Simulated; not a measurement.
# Sn4Hf4, LDA +U: a self-consistent calculation at fixed positions

Program: an electronic-structure code (development build), plane waves with its own PAW datasets. The cell is strained, with displaced atoms. It was generated, and needn't be a real material.

## Input

Lengths are in Å, energies in eV and positions fractional. Keys for the starting density, mixing and convergence are left out.

```yaml
crystal:
  lattice:
    - [5.599909, -0.029185, -0.026358]
    - [-0.029185, 5.627482, 0.022626]
    - [-0.026358, 0.022626, 5.554558]
  atoms:
    - { symbol: Sn, position: [0.852093, 0.845393, 0.890876] }
    - { symbol: Sn, position: [0.66104, 0.13797, 0.311212] }
    - { symbol: Sn, position: [0.397503, 0.658342, 0.169435] }
    - { symbol: Sn, position: [0.164772, 0.362794, 0.688891] }
    - { symbol: Hf, position: [0.144048, 0.175711, 0.148874] }
    - { symbol: Hf, position: [0.353427, 0.806704, 0.630957] }
    - { symbol: Hf, position: [0.648341, 0.345734, 0.86503] }
    - { symbol: Hf, position: [0.842888, 0.676976, 0.329179] }
kpoints:
  mp_grid: { grid: [3, 3, 3], shift: [0.0, 0.0, 0.0] }
magnetization:
  spin_polarized: false
scf:
  occupations: { method: fermi_dirac }
  lower_state_search: "off"
hamiltonian:
  pseudopotentials: { kind: paw }
  xc: lda
  hubbard:
    projectors: all-electron-ortho-atomic
    sites: [{ species: Hf, l: d, u_eff: 5.8 }]
basis:
  ecutwfc: 420
```

## Result

- Free energy: -85401.1232 eV per cell, -10675.1404 eV per atom (its zero depends on the PAW datasets)
- Energy extrapolated to zero smearing: -85401.0407 eV per cell
- Valence electrons: 160
- k-points at the start of the run: 14
- Spin: not polarised

Electrons near each atom are the smooth valence density's integral over a sphere (radii in Å: Sn 1.40, Hf 1.40). The spheres may overlap, only waves up to 11 Å⁻¹ are summed, and the values aren't ionic charges.

| Atom | Electrons |
|---|---|
| Sn 1 | 12.64 |
| Sn 2 | 12.64 |
| Sn 3 | 12.70 |
| Sn 4 | 12.60 |
| Hf 5 | 23.94 |
| Hf 6 | 23.91 |
| Hf 7 | 23.96 |
| Hf 8 | 24.07 |

Eigenvalues of the Hubbard occupation matrices (for one spin):

- Hf 5 5d: 0.19 0.23 0.32 0.40 0.41
- Hf 6 5d: 0.17 0.24 0.27 0.35 0.46
- Hf 7 5d: 0.22 0.27 0.29 0.36 0.43
- Hf 8 5d: 0.19 0.23 0.26 0.41 0.50

Long-wave Fourier components of the smooth valence density, as its integral over the cell times exp(-iG·r), in electrons:

| h k l | d, Å | Re | Im |
|---|---|---|---|
| 0 1 0 | 5.627 | -4.63 | 4.31 |
| 1 0 0 | 5.599 | -3.31 | 3.48 |
| 0 0 1 | 5.554 | 8.18 | -7.38 |
| 1 -1 0 | 3.990 | 6.88 | -6.14 |
| 0 1 1 | 3.969 | 1.18 | -33.7 |
| 1 0 -1 | 3.962 | -3.95 | 24.8 |
| 1 1 0 | 3.949 | 1.74 | -14.7 |
| 0 1 -1 | 3.937 | -3.13 | -20.4 |
| 1 0 1 | 3.925 | 10.5 | -9.69 |
| 1 -1 -1 | 3.260 | 23.5 | 17.9 |
| 1 -1 1 | 3.222 | 22.1 | -27.8 |
| 1 1 -1 | 3.220 | 15.4 | -22.0 |
| 1 1 1 | 3.217 | 11.3 | 24.6 |
| 0 2 0 | 2.814 | -46.8 | -0.19 |

This state isn't known to be the ground state.
